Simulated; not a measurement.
# Cs4Si2P4, PBE with spin-orbit coupling: a self-consistent calculation at fixed positions

Program: an electronic-structure code (development build), plane waves with its own PAW datasets. The cell is a known structure type with other elements put in, at an estimated volume. It was generated, and needn't be a real material.

## Input

Lengths are in Å, energies in eV and positions fractional. Keys for the starting density, mixing and convergence are left out.

```yaml
crystal:
  lattice:
    - [0.0, 0.0, 6.298953]
    - [7.076511, -3.714126, 3.149477]
    - [7.076511, 3.714126, -3.149477]
  atoms:
    - { symbol: Cs, position: [0.3356, 0.0173, 0.6885] }
    - { symbol: Cs, position: [0.6644, 0.9827, 0.3115] }
    - { symbol: Cs, position: [0.1644, 0.6885, 0.0173] }
    - { symbol: Cs, position: [0.8356, 0.3115, 0.9827] }
    - { symbol: Si, position: [0.25, 0.5, 0.5] }
    - { symbol: Si, position: [0.75, 0.5, 0.5] }
    - { symbol: P, position: [0.3458, 0.7452, 0.4368] }
    - { symbol: P, position: [0.6542, 0.2548, 0.5632] }
    - { symbol: P, position: [0.1542, 0.4368, 0.7452] }
    - { symbol: P, position: [0.8458, 0.5632, 0.2548] }
kpoints:
  mp_grid: { grid: [4, 3, 3], shift: [0.5, 0.0, 0.0] }
magnetization:
  noncollinear: true
  spin_orbit: true
scf:
  occupations: { method: methfessel_paxton, width: 0.0413 }
hamiltonian:
  pseudopotentials: { kind: paw_fr }
  xc: pbe
basis:
  ecutwfc: 420
```

## Result

- Free energy: -26999.3924 eV per cell, -2699.9392 eV per atom (its zero depends on the PAW datasets)
- Energy extrapolated to zero smearing: -26999.3924 eV per cell
- Valence electrons: 64
- k-points at the start of the run: 12
- Spin: spinor wavefunctions, with every site's spin moment under 0.01 μB

Electrons near each atom are the smooth valence density's integral over a sphere (radii in Å: Cs 1.40, Si 1.40, P 1.39). The spheres may overlap, only waves up to 11 Å⁻¹ are summed, and the values aren't ionic charges.

| Atom | Electrons |
|---|---|
| Cs 1 | 6.70 |
| Cs 2 | 6.70 |
| Cs 3 | 6.70 |
| Cs 4 | 6.70 |
| Si 5 | 3.52 |
| Si 6 | 3.52 |
| P 7 | 4.54 |
| P 8 | 4.54 |
| P 9 | 4.54 |
| P 10 | 4.54 |

Long-wave Fourier components of the smooth valence density, as its integral over the cell times exp(-iG·r), in electrons:

| h k l | d, Å | Re | Im |
|---|---|---|---|
| 0 1 1 | 7.077 | 5.72 | 0.00 |
| 0 0 1 | 6.577 | -5.60 | 0.00 |
| 0 1 0 | 6.577 | -5.60 | 0.00 |
| 0 1 2 | 3.982 | -11.4 | 0.00 |
| 0 2 1 | 3.982 | -11.4 | 0.00 |
| 1 0 -2 | 3.975 | 6.42 | 0.00 |
| 1 2 0 | 3.975 | -6.42 | 0.00 |
| 1 1 1 | 3.975 | 6.42 | 0.00 |
| 1 -1 -1 | 3.975 | -6.42 | 0.00 |
| 0 1 -1 | 3.714 | -8.63 | 0.00 |
| 0 2 2 | 3.538 | -17.1 | 0.00 |
| 0 0 2 | 3.289 | 2.86 | 0.00 |
| 0 2 0 | 3.289 | 2.86 | 0.00 |
| 2 1 -1 | 3.150 | 19.5 | 0.00 |

This state isn't known to be the ground state.
